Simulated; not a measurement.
# Yb2Ni2O2P2, a composed functional: a self-consistent calculation at fixed positions

Program: an electronic-structure code (development build), plane waves with its own PAW datasets. The cell is a known structure type with other elements put in, at an estimated volume. It was generated, and needn't be a real material.

## Input

Lengths are in Å, energies in eV and positions fractional. Keys for the starting density, mixing and convergence are left out.

```yaml
crystal:
  lattice:
    - [3.91010781, 0.0, 0.0]
    - [0.0, 3.91010781, 0.0]
    - [0.0, 0.0, 7.82775256]
  atoms:
    - { symbol: Yb, position: [0.25, 0.25, 0.1531] }
    - { symbol: Yb, position: [0.75, 0.75, 0.8469] }
    - { symbol: Ni, position: [0.75, 0.25, 0.5] }
    - { symbol: Ni, position: [0.25, 0.75, 0.5] }
    - { symbol: O, position: [0.75, 0.25, 0.0] }
    - { symbol: O, position: [0.25, 0.75, 0.0] }
    - { symbol: P, position: [0.25, 0.25, 0.626] }
    - { symbol: P, position: [0.75, 0.75, 0.374] }
kpoints:
  mp_grid: { grid: [5, 5, 3], shift: [0.5, 0.5, 0.0] }
magnetization:
  spin_polarized: false
scf:
  occupations: { method: fermi_dirac, width: 0.117 }
  lower_state_search: "off"
hamiltonian:
  pseudopotentials: { kind: paw }
  xc: { exchange: pbe, correlation: pbe }
basis:
  ecutwfc: 420
```

## Result

- Free energy: -41924.0238 eV per cell, -5240.5030 eV per atom (its zero depends on the PAW datasets)
- Energy extrapolated to zero smearing: -41923.7614 eV per cell
- Valence electrons: 106
- k-points at the start of the run: 12
- Spin: not polarised

Electrons near each atom are the smooth valence density's integral over a sphere (radii in Å: Yb 1.40, Ni 1.38, O 0.95, P 1.39). The spheres may overlap, only waves up to 11 Å⁻¹ are summed, and the values aren't ionic charges.

| Atom | Electrons |
|---|---|
| Yb 1 | 22.04 |
| Yb 2 | 22.04 |
| Ni 3 | 18.30 |
| Ni 4 | 18.30 |
| O 5 | 5.67 |
| O 6 | 5.67 |
| P 7 | 4.99 |
| P 8 | 4.99 |

Long-wave Fourier components of the smooth valence density, as its integral over the cell times exp(-iG·r), in electrons:

| h k l | d, Å | Re | Im |
|---|---|---|---|
| 0 0 1 | 7.828 | -3.13 | 0.00 |
| 0 0 2 | 3.914 | 27.6 | 0.00 |
| 0 1 1 | 3.498 | -25.8 | 0.00 |
| 0 1 -1 | 3.498 | 25.8 | 0.00 |
| 1 0 1 | 3.498 | -25.8 | 0.00 |
| 1 0 -1 | 3.498 | 25.8 | 0.00 |
| 0 1 2 | 2.766 | -32.1 | 0.00 |
| 0 1 -2 | 2.766 | 32.1 | 0.00 |
| 1 0 2 | 2.766 | -32.1 | 0.00 |
| 1 0 -2 | 2.766 | 32.1 | 0.00 |
| 1 1 0 | 2.765 | 0.68 | 0.00 |
| 1 -1 0 | 2.765 | -0.68 | 0.00 |
| 0 0 3 | 2.609 | -44.3 | 0.00 |
| 1 1 1 | 2.607 | -32.4 | 0.00 |

This state isn't known to be the ground state.
